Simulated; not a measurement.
# Cu2Te2, PBE: a self-consistent calculation at fixed positions

Program: an electronic-structure code (development build), plane waves with its own PAW datasets. The cell is a known structure type with other elements put in, at an estimated volume. It was generated, and needn't be a real material.

## Input

Lengths are in Å, energies in eV and positions fractional. Keys for the starting density, mixing and convergence are left out.

```yaml
crystal:
  lattice:
    - [5.7013299, 2.85066495, 2.85066495]
    - [2.85066495, 5.7013299, 2.85066495]
    - [2.85066495, 2.85066495, 5.7013299]
  atoms:
    - { symbol: Cu, position: [0.0, 0.0, 0.0], spin: 1.0 }
    - { symbol: Cu, position: [0.5, 0.5, 0.5], spin: 1.0 }
    - { symbol: Te, position: [0.25, 0.25, 0.25] }
    - { symbol: Te, position: [0.75, 0.75, 0.75] }
kpoints:
  mp_grid: { grid: [5, 5, 5], shift: [0.0, 0.0, 0.0] }
magnetization:
  spin_polarized: true
scf:
  occupations: { method: gaussian, width: 0.0313 }
hamiltonian:
  pseudopotentials: { kind: paw }
  xc: pbe
basis:
  ecutwfc: 420
```

## Result

- Free energy: -27209.9676 eV per cell, -6802.4919 eV per atom (its zero depends on the PAW datasets)
- Energy extrapolated to zero smearing: -27209.9671 eV per cell
- Valence electrons: 70
- k-points at the start of the run: 19
- Spin: collinear, with every site's spin moment under 0.01 μB

Electrons near each atom are the smooth valence density's integral over a sphere (radii in Å: Cu 1.40, Te 1.40). The spheres may overlap, only waves up to 11 Å⁻¹ are summed, and the values aren't ionic charges.

| Atom | Electrons |
|---|---|
| Cu 1 | 18.25 |
| Cu 2 | 18.25 |
| Te 3 | 13.89 |
| Te 4 | 13.89 |

Long-wave Fourier components of the smooth valence density, as the integral over the cell of the density times exp(-iG·r), in electrons:

| h k l | d, Å | Re | Im |
|---|---|---|---|
| 0 1 1 | 3.292 | 10.0 | 0.00 |
| 1 0 1 | 3.292 | 10.0 | 0.00 |
| 1 1 0 | 3.292 | 10.0 | 0.00 |
| 2 2 2 | 3.292 | 10.0 | 0.00 |
| 1 1 2 | 2.851 | 46.2 | 0.00 |
| 1 2 1 | 2.851 | 46.2 | 0.00 |
| 2 1 1 | 2.851 | 46.2 | 0.00 |
| 0 1 -1 | 2.016 | 35.0 | 0.00 |
| 1 -1 0 | 2.016 | 35.0 | 0.00 |
| 1 0 -1 | 2.016 | 35.0 | 0.00 |
| 2 3 3 | 2.016 | 35.0 | 0.00 |
| 3 2 3 | 2.016 | 35.0 | 0.00 |
| 3 3 2 | 2.016 | 35.0 | 0.00 |
| 0 0 2 | 1.719 | 10.4 | 0.00 |

This state isn't known to be the ground state.
